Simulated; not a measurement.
# LaFeO2, r2SCAN +U: a self-consistent calculation at fixed positions

Program: an electronic-structure code (development build), plane waves with its own PAW datasets. The cell is a known structure type with other elements put in, then strained and with its atoms displaced. It was generated, and needn't be a real material.

## Input

Lengths are in Å, energies in eV and positions fractional. Keys for the starting density, mixing and convergence are left out.

```yaml
crystal:
  lattice:
    - [4.084036, -0.011655, 0.010619]
    - [-0.011655, 4.062795, 0.013452]
    - [0.009245, 0.011712, 3.532705]
  atoms:
    - { symbol: La, position: [0.492257, 0.464565, 0.55329] }
    - { symbol: Fe, position: [0.002142, 0.981486, 0.050352] }
    - { symbol: O, position: [0.527445, 0.977963, 0.984452] }
    - { symbol: O, position: [0.045695, 0.477111, 0.025646] }
kpoints:
  mp_grid: { grid: [5, 5, 5], shift: [0.0, 0.0, 0.0] }
magnetization:
  spin_polarized: true
scf:
  occupations: { method: fermi_dirac }
hamiltonian:
  pseudopotentials: { kind: paw }
  xc: r2scan
  hubbard:
    projectors: all-electron-ortho-atomic
    sites: [{ species: Fe, l: d, u: 2.59, j: 0.56 }]
basis:
  ecutwfc: 500
```

## Result

- Free energy: -11891.0423 eV per cell, -2972.7606 eV per atom (its zero depends on the PAW datasets)
- Energy extrapolated to zero smearing: -11891.0313 eV per cell
- Valence electrons: 39
- k-points at the start of the run: 63
- Spin: collinear
- Total spin moment of the cell: about 3.3 μB

Electrons near each atom are the smooth valence density's integral over a sphere (radii in Å: La 1.40, Fe 1.40, O 0.95). The spheres may overlap, only waves up to 11 Å⁻¹ are summed, and the values aren't ionic charges. The spin moments are the program's own, from other spheres that don't overlap.

| Atom | Electrons | Spin moment, μB |
|---|---|---|
| La 1 | 8.17 | -0.05 |
| Fe 2 | 15.66 | 3.09 |
| O 3 | 5.72 | 0.06 |
| O 4 | 5.72 | 0.06 |

Eigenvalues of the Hubbard occupation matrices (spin up; spin down):

- Fe 2 3d: 0.95 0.98 0.99 0.99 0.99; 0.05 0.05 0.14 0.32 0.93

Long-wave Fourier components of the smooth valence density, as its integral over the cell times exp(-iG·r), in electrons:

| h k l | d, Å | Re | Im |
|---|---|---|---|
| 1 0 0 | 4.084 | 6.92 | -1.08 |
| 0 1 0 | 4.063 | 7.14 | 0.16 |
| 0 0 1 | 3.533 | 16.6 | -2.44 |
| 1 -1 0 | 2.889 | 6.64 | 1.11 |
| 1 1 0 | 2.872 | 5.78 | 2.92 |
| 1 0 1 | 2.679 | 12.7 | -5.86 |
| 0 1 1 | 2.675 | 13.4 | -1.43 |
| 1 0 -1 | 2.665 | 13.1 | 4.95 |
| 0 1 -1 | 2.657 | 12.4 | 5.02 |
| 1 1 1 | 2.238 | 0.14 | -0.99 |
| 1 -1 -1 | 2.237 | 0.49 | 3.78 |
| 1 -1 1 | 2.235 | 0.24 | -0.33 |
| 1 1 -1 | 2.219 | -0.19 | 3.01 |
| 2 0 0 | 2.042 | 15.8 | -2.86 |

This state isn't known to be the ground state.
